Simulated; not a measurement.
# Mg3Tl3Ce2, PBE: a self-consistent calculation at fixed positions

Program: an electronic-structure code (development build), plane waves with its own PAW datasets. The cell is a crystal's, with a point defect. It was generated, and needn't be a real material.

## Input

Lengths are in Å, energies in eV and positions fractional. Keys for the starting density, mixing and convergence are left out.

```yaml
crystal:
  lattice:
    - [3.975637, 6.855354, -0.046775]
    - [-3.972971, 6.853814, 0.007101]
    - [-0.032972, -0.014019, 4.867333]
  atoms:
    - { symbol: Mg, position: [0.790491, 0.242488, 0.528293] }
    - { symbol: Mg, position: [0.249378, 0.999081, 0.453912] }
    - { symbol: Mg, position: [0.009692, 0.786667, 0.451738] }
    - { symbol: Tl, position: [0.002506, 0.000964, 0.996962] }
    - { symbol: Tl, position: [0.661575, 0.68248, 0.522355] }
    - { symbol: Tl, position: [0.35091, 0.337792, 0.498386] }
    - { symbol: Ce, position: [0.420468, 0.580656, 0.961913] }
    - { symbol: Ce, position: [0.999771, 0.424296, 0.010878] }
kpoints:
  mp_grid: { grid: [3, 3, 4], shift: [0.0, 0.0, 0.0] }
magnetization:
  spin_polarized: false
scf:
  occupations: { method: fermi_dirac }
  lower_state_search: "off"
hamiltonian:
  pseudopotentials: { kind: paw }
  xc: pbe
basis:
  ecutwfc: 420
```

## Result

- Free energy: -53254.7343 eV per cell, -6656.8418 eV per atom (its zero depends on the PAW datasets)
- Energy extrapolated to zero smearing: -53254.3830 eV per cell
- Valence electrons: 93
- k-points at the start of the run: 19
- Spin: not polarised

Electrons near each atom are the smooth valence density's integral over a sphere (radii in Å: Mg 1.40, Tl 1.40, Ce 1.40). The spheres may overlap, only waves up to 11 Å⁻¹ are summed, and the values aren't ionic charges.

| Atom | Electrons |
|---|---|
| Mg 1 | 8.85 |
| Mg 2 | 8.83 |
| Mg 3 | 8.85 |
| Tl 4 | 11.41 |
| Tl 5 | 11.33 |
| Tl 6 | 11.33 |
| Ce 7 | 9.26 |
| Ce 8 | 9.23 |

Long-wave Fourier components of the smooth valence density, as its integral over the cell times exp(-iG·r), in electrons:

| h k l | d, Å | Re | Im |
|---|---|---|---|
| 1 0 0 | 6.877 | 11.2 | -5.15 |
| 0 1 0 | 6.875 | -4.70 | 0.69 |
| 1 1 0 | 6.854 | 13.4 | -5.91 |
| 0 0 1 | 4.867 | -18.6 | -0.57 |
| 1 0 -1 | 4.000 | 14.4 | 1.38 |
| 0 1 1 | 3.989 | -2.33 | -4.07 |
| 1 1 -1 | 3.979 | 6.55 | -4.35 |
| 1 -1 0 | 3.974 | 17.9 | -4.31 |
| 2 1 0 | 3.962 | 13.1 | 5.28 |
| 1 2 0 | 3.961 | 16.3 | -6.26 |
| 1 1 1 | 3.958 | 8.96 | 0.03 |
| 0 1 -1 | 3.956 | -5.38 | 3.99 |
| 1 0 1 | 3.946 | 5.92 | -7.22 |
| 2 0 0 | 3.438 | 4.05 | 7.50 |

This state isn't known to be the ground state.
